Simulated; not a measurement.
# Y2C2I2, r2SCAN: a self-consistent calculation at fixed positions

Program: an electronic-structure code (development build), plane waves with its own PAW datasets. The cell is strained, with displaced atoms. It was generated, and needn't be a real material.

## Input

Lengths are in Å, energies in eV and positions fractional. Keys for the starting density, mixing and convergence are left out.

```yaml
crystal:
  lattice:
    - [0.027662, 3.658363, -0.038917]
    - [3.6168, -1.803516, -0.068596]
    - [0.803126, 0.108543, -10.070707]
  atoms:
    - { symbol: "Y", position: [0.170643, 0.314089, 0.863495] }
    - { symbol: "Y", position: [0.878179, 0.721635, 0.135525] }
    - { symbol: C, position: [0.38875, 0.813084, 0.970788] }
    - { symbol: C, position: [0.604684, 0.154954, 0.033714] }
    - { symbol: I, position: [0.212266, 0.341984, 0.316939] }
    - { symbol: I, position: [0.830718, 0.657535, 0.646124] }
kpoints:
  mp_grid: { grid: [6, 5, 2], shift: [0.0, 0.5, 0.0] }
magnetization:
  spin_polarized: false
scf:
  occupations: { method: fermi_dirac }
  lower_state_search: "off"
hamiltonian:
  pseudopotentials: { kind: paw }
  xc: r2scan
basis:
  ecutwfc: 500
```

## Result

- Free energy: -23283.8330 eV per cell, -3880.6388 eV per atom (its zero depends on the PAW datasets)
- Energy extrapolated to zero smearing: -23283.8019 eV per cell
- Valence electrons: 64
- k-points at the start of the run: 32
- Spin: not polarised

Electrons near each atom are the smooth valence density's integral over a sphere (radii in Å: Y 1.40, C 1.06, I 1.40). The spheres may overlap, only waves up to 11 Å⁻¹ are summed, and the values aren't ionic charges.

| Atom | Electrons |
|---|---|
| Y 1 | 9.02 |
| Y 2 | 9.10 |
| C 3 | 4.06 |
| C 4 | 4.02 |
| I 5 | 15.28 |
| I 6 | 15.19 |

Long-wave Fourier components of the smooth valence density, as the integral over the cell of the density times exp(-iG·r), in electrons:

| h k l | d, Å | Re | Im |
|---|---|---|---|
| 0 0 1 | 10.047 | 4.41 | -1.96 |
| 0 0 2 | 5.023 | -8.79 | -3.32 |
| 0 1 0 | 3.612 | -14.0 | 0.67 |
| 0 1 1 | 3.517 | -2.10 | -1.73 |
| 0 0 3 | 3.349 | 15.4 | 7.28 |
| 0 1 -1 | 3.292 | 14.5 | -0.89 |
| 1 0 0 | 3.280 | 10.7 | -2.23 |
| 1 -1 0 | 3.247 | 14.4 | -1.60 |
| 1 0 1 | 3.180 | -13.1 | -1.31 |
| 1 -1 -1 | 3.115 | -13.3 | 5.01 |
| 0 1 2 | 3.088 | 31.0 | 3.66 |
| 1 -1 1 | 3.064 | 1.15 | 0.35 |
| 1 0 -1 | 3.059 | 5.83 | -2.97 |
| 1 0 2 | 2.832 | 17.2 | 0.19 |

This state isn't known to be the ground state.
